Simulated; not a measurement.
# Ca2Sn2Si2O9, PBE: a self-consistent calculation at fixed positions

Program: an electronic-structure code (development build), plane waves with its own PAW datasets. The cell is a crystal's, with a point defect. It was generated, and needn't be a real material.

## Input

Lengths are in Å, energies in eV and positions fractional. Keys for the starting density, mixing and convergence are left out.

```yaml
crystal:
  lattice:
    - [-7.432265, 0.156496, 0.003086]
    - [-1.277041, -4.63634, 3.110286]
    - [-1.471237, 4.565067, 2.923008]
  atoms:
    - { symbol: Ca, position: [0.774524, 0.813932, 0.178051] }
    - { symbol: Ca, position: [0.221337, 0.150354, 0.812824] }
    - { symbol: Sn, position: [0.492695, 0.507131, 0.524322] }
    - { symbol: Sn, position: [0.993268, 0.518837, 0.517087] }
    - { symbol: Si, position: [0.243253, 0.784721, 0.185424] }
    - { symbol: Si, position: [0.758689, 0.181722, 0.80504] }
    - { symbol: O, position: [0.245599, 0.415358, 0.569126] }
    - { symbol: O, position: [0.755487, 0.613826, 0.431463] }
    - { symbol: O, position: [0.090987, 0.090869, 0.197045] }
    - { symbol: O, position: [0.421165, 0.770295, 0.893759] }
    - { symbol: O, position: [0.906308, 0.914034, 0.77585] }
    - { symbol: O, position: [0.596802, 0.223584, 0.083488] }
    - { symbol: O, position: [0.645479, 0.148279, 0.571429] }
    - { symbol: O, position: [0.327528, 0.828566, 0.397725] }
    - { symbol: O, position: [0.118058, 0.587458, 0.15703] }
kpoints:
  mp_grid: { grid: [3, 4, 4], shift: [0.5, 0.0, 0.5] }
magnetization:
  spin_polarized: false
scf:
  occupations: { method: fermi_dirac }
  lower_state_search: "off"
hamiltonian:
  pseudopotentials: { kind: paw }
  xc: pbe
basis:
  ecutwfc: 420
```

## Result

- Free energy: -22069.7328 eV per cell, -1471.3155 eV per atom (its zero depends on the PAW datasets)
- Energy extrapolated to zero smearing: -22069.7325 eV per cell
- Valence electrons: 110
- k-points at the start of the run: 24
- Spin: not polarised

Electrons near each atom are the smooth valence density's integral over a sphere (radii in Å: Ca 1.40, Sn 1.40, Si 1.40, O 0.95). The spheres may overlap, only waves up to 11 Å⁻¹ are summed, and the values aren't ionic charges.

| Atom | Electrons |
|---|---|
| Ca 1 | 8.63 |
| Ca 2 | 8.54 |
| Sn 3 | 12.42 |
| Sn 4 | 12.53 |
| Si 5 | 6.98 |
| Si 6 | 5.92 |
| O 7 | 5.76 |
| O 8 | 5.75 |
| O 9 | 5.68 |
| O 10 | 5.77 |
| O 11 | 5.84 |
| O 12 | 5.79 |
| O 13 | 5.75 |
| O 14 | 5.94 |
| O 15 | 5.86 |

Long-wave Fourier components of the smooth valence density, as its integral over the cell times exp(-iG·r), in electrons:

| h k l | d, Å | Re | Im |
|---|---|---|---|
| 1 0 0 | 6.755 | 1.46 | -3.69 |
| 0 1 0 | 5.140 | -9.60 | 6.63 |
| 1 0 1 | 4.965 | 6.11 | -5.67 |
| 0 0 1 | 4.947 | -18.1 | -1.51 |
| 1 1 0 | 4.931 | -2.09 | 6.05 |
| 0 1 -1 | 4.595 | 14.9 | -3.54 |
| 1 -1 1 | 3.901 | -2.49 | 5.66 |
| 1 1 -1 | 3.704 | 3.46 | -2.02 |
| 1 -1 0 | 3.571 | 3.62 | 0.45 |
| 2 0 1 | 3.448 | -15.9 | -1.07 |
| 1 0 -1 | 3.430 | -1.26 | 2.24 |
| 2 0 0 | 3.377 | -1.83 | -4.45 |
| 2 1 0 | 3.366 | -36.0 | 0.48 |
| 1 1 1 | 3.312 | 1.59 | 1.38 |

This state isn't known to be the ground state.
